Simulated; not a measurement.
# PtSnHf, r2SCAN: a self-consistent calculation at fixed positions

Program: an electronic-structure code (development build), plane waves with its own PAW datasets. The cell is strained, with displaced atoms. It was generated, and needn't be a real material.

## Input

Lengths are in Å, energies in eV and positions fractional. Keys for the starting density, mixing and convergence are left out.

```yaml
crystal:
  lattice:
    - [-7.0e-06, 3.041405, 3.041391]
    - [3.041402, -8.0e-06, 3.041393]
    - [3.041406, 3.04141, -1.2e-05]
  atoms:
    - { symbol: Pt, position: [0.49476, 0.496672, 0.508469] }
    - { symbol: Sn, position: [0.005698, 0.009189, 0.994358] }
    - { symbol: Hf, position: [0.259239, 0.248312, 0.244899] }
kpoints:
  mp_grid: { grid: [5, 5, 5], shift: [0.0, 0.0, 0.0] }
magnetization:
  spin_polarized: false
scf:
  occupations: { method: fermi_dirac, width: 0.026 }
  lower_state_search: "off"
hamiltonian:
  pseudopotentials: { kind: paw }
  xc: r2scan
basis:
  ecutwfc: 500
```

## Result

- Free energy: -34308.3360 eV per cell, -11436.1120 eV per atom (its zero depends on the PAW datasets)
- Energy extrapolated to zero smearing: -34308.3343 eV per cell
- Valence electrons: 58
- k-points at the start of the run: 63
- Spin: not polarised

Electrons near each atom are the smooth valence density's integral over a sphere (radii in Å: Pt 1.40, Sn 1.40, Hf 1.40). The spheres may overlap, only waves up to 11 Å⁻¹ are summed, and the values aren't ionic charges.

| Atom | Electrons |
|---|---|
| Pt 1 | 17.29 |
| Sn 2 | 12.72 |
| Hf 3 | 24.57 |

Long-wave Fourier components of the smooth valence density, as the integral over the cell of the density times exp(-iG·r), in electrons:

| h k l | d, Å | Re | Im |
|---|---|---|---|
| 0 0 1 | 3.512 | -2.51 | -18.1 |
| 0 1 0 | 3.512 | -2.94 | -19.9 |
| 1 0 0 | 3.512 | -4.24 | -19.8 |
| 1 1 1 | 3.512 | -2.86 | 18.6 |
| 1 0 1 | 3.041 | 1.68 | 0.23 |
| 0 1 1 | 3.041 | 1.69 | -1.30 |
| 1 1 0 | 3.041 | 1.65 | 0.67 |
| 0 1 -1 | 2.151 | 26.0 | -0.28 |
| 1 -1 0 | 2.151 | 26.1 | -0.69 |
| 1 0 -1 | 2.151 | 26.0 | -0.97 |
| 1 1 2 | 2.151 | 26.1 | -0.29 |
| 2 1 1 | 2.151 | 26.0 | -1.26 |
| 1 2 1 | 2.151 | 26.0 | -0.57 |
| 1 0 2 | 1.834 | -0.83 | 11.4 |

This state isn't known to be the ground state.
